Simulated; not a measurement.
# Mg2W2F8, PBE: a self-consistent calculation at fixed positions

Program: an electronic-structure code (development build), plane waves with its own PAW datasets. The cell is a known structure type with other elements put in, at an estimated volume. It was generated, and needn't be a real material.

## Input

Lengths are in Å, energies in eV and positions fractional. Keys for the starting density, mixing and convergence are left out.

```yaml
crystal:
  lattice:
    - [5.03922, 0.0, 0.0]
    - [0.0, 6.100085, 0.0]
    - [-0.086005, 0.0, 5.298372]
  atoms:
    - { symbol: Mg, position: [0.5, 0.675, 0.25] }
    - { symbol: Mg, position: [0.5, 0.325, 0.75] }
    - { symbol: W, position: [0.0, 0.1818, 0.25] }
    - { symbol: W, position: [0.0, 0.8182, 0.75] }
    - { symbol: F, position: [0.22, 0.106, 0.935] }
    - { symbol: F, position: [0.78, 0.106, 0.565] }
    - { symbol: F, position: [0.78, 0.894, 0.065] }
    - { symbol: F, position: [0.22, 0.894, 0.435] }
    - { symbol: F, position: [0.255, 0.377, 0.401] }
    - { symbol: F, position: [0.745, 0.377, 0.099] }
    - { symbol: F, position: [0.745, 0.623, 0.599] }
    - { symbol: F, position: [0.255, 0.623, 0.901] }
kpoints:
  mp_grid: { grid: [4, 3, 4], shift: [0.0, 0.5, 0.5] }
magnetization:
  spin_polarized: false
scf:
  occupations: { method: fermi_dirac }
  lower_state_search: "off"
hamiltonian:
  pseudopotentials: { kind: paw }
  xc: pbe
basis:
  ecutwfc: 420
```

## Result

- Free energy: -31081.0927 eV per cell, -2590.0911 eV per atom (its zero depends on the PAW datasets)
- Energy extrapolated to zero smearing: -31080.7843 eV per cell
- Valence electrons: 104
- k-points at the start of the run: 16
- Spin: not polarised

Electrons near each atom are the smooth valence density's integral over a sphere (radii in Å: Mg 1.40, W 1.40, F 0.96). The spheres may overlap, only waves up to 11 Å⁻¹ are summed, and the values aren't ionic charges.

| Atom | Electrons |
|---|---|
| Mg 1 | 8.85 |
| Mg 2 | 8.85 |
| W 3 | 12.81 |
| W 4 | 12.81 |
| F 5 | 6.74 |
| F 6 | 6.74 |
| F 7 | 6.74 |
| F 8 | 6.74 |
| F 9 | 6.77 |
| F 10 | 6.77 |
| F 11 | 6.77 |
| F 12 | 6.77 |

Long-wave Fourier components of the smooth valence density, as its integral over the cell times exp(-iG·r), in electrons:

| h k l | d, Å | Re | Im |
|---|---|---|---|
| 0 1 0 | 6.100 | 3.57 | 0.00 |
| 1 0 0 | 5.039 | 8.89 | 0.00 |
| 0 1 1 | 4.000 | -7.17 | 0.00 |
| 0 1 -1 | 4.000 | 7.17 | 0.00 |
| 1 1 0 | 3.885 | 18.8 | 0.00 |
| 1 -1 0 | 3.885 | 18.8 | 0.00 |
| 1 1 -1 | 3.152 | 25.7 | 0.00 |
| 1 -1 -1 | 3.152 | -25.7 | 0.00 |
| 1 1 1 | 3.114 | -25.1 | 0.00 |
| 1 -1 1 | 3.114 | 25.1 | 0.00 |
| 0 2 0 | 3.050 | -12.4 | 0.00 |
| 0 0 2 | 2.649 | -5.70 | 0.00 |
| 0 2 1 | 2.643 | -0.71 | 0.00 |
| 0 2 -1 | 2.643 | 0.71 | 0.00 |

This state isn't known to be the ground state.
